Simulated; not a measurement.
# Ti4N4Br4, PBE: a self-consistent calculation at fixed positions

Program: an electronic-structure code (development build), plane waves with its own PAW datasets. The cell is strained, with displaced atoms. It was generated, and needn't be a real material.

## Input

Lengths are in Å, energies in eV and positions fractional. Keys for the starting density, mixing and convergence are left out.

```yaml
crystal:
  lattice:
    - [3.976487, -0.071083, 0.024271]
    - [-0.121241, 6.860267, 0.030049]
    - [0.051495, 0.03738, 8.307486]
  atoms:
    - { symbol: Ti, position: [0.009838, 0.244278, 0.071156] }
    - { symbol: Ti, position: [0.993913, 0.747757, 0.080872] }
    - { symbol: Ti, position: [0.498743, 0.998318, 0.919114] }
    - { symbol: Ti, position: [0.494938, 0.500083, 0.920754] }
    - { symbol: "N", position: [0.013266, 0.992813, 0.953201] }
    - { symbol: "N", position: [0.008649, 0.510543, 0.947467] }
    - { symbol: "N", position: [0.510216, 0.245976, 0.045047] }
    - { symbol: "N", position: [0.494873, 0.745243, 0.050549] }
    - { symbol: Br, position: [0.995812, 0.000366, 0.333634] }
    - { symbol: Br, position: [0.008842, 0.502217, 0.330677] }
    - { symbol: Br, position: [0.496092, 0.242048, 0.661854] }
    - { symbol: Br, position: [0.511778, 0.745725, 0.678028] }
kpoints:
  mp_grid: { grid: [5, 3, 2], shift: [0.5, 0.0, 0.5] }
magnetization:
  spin_polarized: false
scf:
  occupations: { method: fermi_dirac }
  lower_state_search: "off"
hamiltonian:
  pseudopotentials: { kind: paw }
  xc: pbe
basis:
  ecutwfc: 420
```

## Result

- Free energy: -22683.4024 eV per cell, -1890.2835 eV per atom (its zero depends on the PAW datasets)
- Energy extrapolated to zero smearing: -22683.3972 eV per cell
- Valence electrons: 96
- k-points at the start of the run: 15
- Spin: not polarised

Electrons near each atom are the smooth valence density's integral over a sphere (radii in Å: Ti 1.40, N 1.02, Br 1.40). The spheres may overlap, only waves up to 11 Å⁻¹ are summed, and the values aren't ionic charges.

| Atom | Electrons |
|---|---|
| Ti 1 | 11.45 |
| Ti 2 | 11.59 |
| Ti 3 | 11.51 |
| Ti 4 | 11.54 |
| N 5 | 5.02 |
| N 6 | 4.98 |
| N 7 | 5.00 |
| N 8 | 4.98 |
| Br 9 | 6.03 |
| Br 10 | 6.04 |
| Br 11 | 6.04 |
| Br 12 | 6.07 |

Long-wave Fourier components of the smooth valence density, as the integral over the cell of the density times exp(-iG·r), in electrons:

| h k l | d, Å | Re | Im |
|---|---|---|---|
| 0 0 1 | 8.307 | 44.7 | 0.66 |
| 0 1 0 | 6.857 | 0.34 | 0.72 |
| 0 1 1 | 5.312 | 0.29 | 0.72 |
| 0 1 -1 | 5.264 | -0.26 | 0.71 |
| 0 0 2 | 4.153 | 23.9 | 0.87 |
| 1 0 0 | 3.974 | -0.04 | -0.93 |
| 1 0 1 | 3.603 | 0.06 | -24.6 |
| 1 0 -1 | 3.568 | 0.01 | 22.5 |
| 0 1 2 | 3.567 | 0.23 | -1.49 |
| 0 1 -2 | 3.538 | 0.23 | -0.94 |
| 1 -1 0 | 3.493 | 0.85 | -0.06 |
| 0 2 0 | 3.428 | 0.01 | -1.91 |
| 1 1 0 | 3.387 | -0.63 | 0.72 |
| 1 -1 1 | 3.227 | 0.19 | -0.18 |

This state isn't known to be the ground state.
